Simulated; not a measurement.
# Ga2Na2As4K4, PBE: a self-consistent calculation at fixed positions

Program: an electronic-structure code (development build), plane waves with its own PAW datasets. The cell is strained, with displaced atoms. It was generated, and needn't be a real material.

## Input

Lengths are in Å, energies in eV and positions fractional. Keys for the starting density, mixing and convergence are left out.

```yaml
crystal:
  lattice:
    - [0.041477, -0.018162, 6.806994]
    - [6.826631, 0.020035, 0.042484]
    - [3.41461, 7.613287, -3.402713]
  atoms:
    - { symbol: Ga, position: [0.752517, 0.490184, 0.000974] }
    - { symbol: Ga, position: [0.246058, 0.49443, 0.998453] }
    - { symbol: Na, position: [0.251319, 0.995477, 0.00304] }
    - { symbol: Na, position: [0.756364, 0.001437, 0.005412] }
    - { symbol: As, position: [0.597577, 0.611137, 0.192403] }
    - { symbol: As, position: [0.402503, 0.395612, 0.812157] }
    - { symbol: As, position: [0.914282, 0.789768, 0.819919] }
    - { symbol: As, position: [0.096066, 0.205274, 0.187894] }
    - { symbol: K, position: [0.82285, 0.410048, 0.649711] }
    - { symbol: K, position: [0.171186, 0.594743, 0.346858] }
    - { symbol: K, position: [0.66958, 0.069534, 0.353394] }
    - { symbol: K, position: [0.324721, 0.92838, 0.652713] }
kpoints:
  mp_grid: { grid: [3, 3, 3], shift: [0.5, 0.5, 0.0] }
magnetization:
  spin_polarized: false
scf:
  occupations: { method: fermi_dirac }
  lower_state_search: "off"
hamiltonian:
  pseudopotentials: { kind: paw }
  xc: pbe
basis:
  ecutwfc: 420
```

## Result

- Free energy: -36120.5501 eV per cell, -3010.0458 eV per atom (its zero depends on the PAW datasets)
- Energy extrapolated to zero smearing: -36120.5491 eV per cell
- Valence electrons: 140
- k-points at the start of the run: 14
- Spin: not polarised

Electrons near each atom are the smooth valence density's integral over a sphere (radii in Å: Ga 1.40, Na 1.40, As 1.40, K 1.40). The spheres may overlap, only waves up to 11 Å⁻¹ are summed, and the values aren't ionic charges.

| Atom | Electrons |
|---|---|
| Ga 1 | 11.90 |
| Ga 2 | 11.94 |
| Na 3 | 8.32 |
| Na 4 | 8.32 |
| As 5 | 13.98 |
| As 6 | 14.04 |
| As 7 | 14.04 |
| As 8 | 14.06 |
| K 9 | 7.84 |
| K 10 | 7.84 |
| K 11 | 7.84 |
| K 12 | 7.84 |

Long-wave Fourier components of the smooth valence density, as its integral over the cell times exp(-iG·r), in electrons:

| h k l | d, Å | Re | Im |
|---|---|---|---|
| 0 0 1 | 7.594 | 44.2 | -0.77 |
| 0 1 1 | 6.240 | -19.4 | -1.41 |
| 1 0 -1 | 6.224 | 0.66 | -0.71 |
| 0 1 0 | 6.213 | -20.2 | -0.09 |
| 1 0 0 | 6.199 | 1.20 | -0.73 |
| 1 1 0 | 4.850 | 0.59 | -0.06 |
| 1 -1 -1 | 4.790 | 0.40 | 0.52 |
| 1 1 1 | 4.088 | -22.8 | 1.82 |
| 1 1 -1 | 4.087 | 21.7 | -0.38 |
| 0 1 2 | 4.078 | -4.50 | -2.30 |
| 1 0 -2 | 4.073 | 0.87 | 0.81 |
| 1 -1 -2 | 4.066 | -23.5 | -0.30 |
| 0 1 -1 | 4.055 | -4.63 | 0.58 |
| 1 0 1 | 4.052 | 2.80 | -0.27 |

This state isn't known to be the ground state.
